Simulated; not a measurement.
# Ag2Ga2S4, a composed functional: a self-consistent calculation at fixed positions

Program: an electronic-structure code (development build), plane waves with its own PAW datasets. The cell matches entry 9009931 of the Crystallography Open Database, at 0.978 times its volume per atom.

## Input

Lengths are in Å, energies in eV and positions fractional. Keys for the starting density, mixing and convergence are left out.

```yaml
crystal:
  lattice:
    - [-2.85572728, 2.85572728, 5.10943905]
    - [2.85572728, -2.85572728, 5.10943905]
    - [2.85572728, 2.85572728, -5.10943905]
  atoms:
    - { symbol: Ag, position: [0.0, 0.0, 0.0] }
    - { symbol: Ag, position: [0.75, 0.25, 0.5] }
    - { symbol: Ga, position: [0.5, 0.5, 0.0] }
    - { symbol: Ga, position: [0.25, 0.75, 0.5] }
    - { symbol: S, position: [0.375, 0.429, 0.554] }
    - { symbol: S, position: [0.571, 0.125, 0.946] }
    - { symbol: S, position: [0.875, 0.821, 0.446] }
    - { symbol: S, position: [0.179, 0.625, 0.054] }
kpoints:
  mp_grid: { grid: [4, 4, 5], shift: [0.0, 0.0, 0.0] }
magnetization:
  spin_polarized: false
scf:
  occupations: { method: fermi_dirac }
  lower_state_search: "off"
hamiltonian:
  pseudopotentials: { kind: paw }
  xc:
    exchange: { pbe: { weight: 1.0, kappa: 1.095, mu: 0.1125 } }
    correlation: lyp
basis:
  ecutwfc: 420
```

## Result

- Free energy: -26000.1562 eV per cell, -3250.0195 eV per atom (its zero depends on the PAW datasets)
- Energy extrapolated to zero smearing: -26000.1561 eV per cell
- Valence electrons: 88
- k-points at the start of the run: 27
- Spin: not polarised

Electrons near each atom are the smooth valence density's integral over a sphere (radii in Å: Ag 1.40, Ga 1.40, S 1.32). The spheres may overlap, only waves up to 11 Å⁻¹ are summed, and the values aren't ionic charges.

| Atom | Electrons |
|---|---|
| Ag 1 | 18.00 |
| Ag 2 | 18.00 |
| Ga 3 | 12.58 |
| Ga 4 | 12.58 |
| S 5 | 5.48 |
| S 6 | 5.48 |
| S 7 | 5.48 |
| S 8 | 5.48 |

Long-wave Fourier components of the smooth valence density, as its integral over the cell times exp(-iG·r), in electrons:

| h k l | d, Å | Re | Im |
|---|---|---|---|
| 0 1 0 | 4.986 | 3.04 | -3.04 |
| 0 1 -1 | 4.986 | 3.04 | 3.04 |
| 1 0 0 | 4.986 | 3.04 | 3.04 |
| 1 0 -1 | 4.986 | 3.04 | -3.04 |
| 1 1 0 | 3.168 | 44.8 | 10.9 |
| 0 2 -1 | 3.168 | 44.8 | -10.9 |
| 1 1 -2 | 3.168 | 44.8 | 10.9 |
| 2 0 -1 | 3.168 | 44.8 | -10.9 |
| 1 2 -2 | 2.925 | 4.76 | -4.76 |
| 1 2 -1 | 2.925 | 4.76 | 4.76 |
| 2 1 -2 | 2.925 | 4.76 | 4.76 |
| 2 1 -1 | 2.925 | 4.76 | -4.76 |
| 1 -1 1 | 2.856 | 33.5 | 0.00 |
| 1 -1 -1 | 2.856 | 33.5 | 0.00 |

This state isn't known to be the ground state.
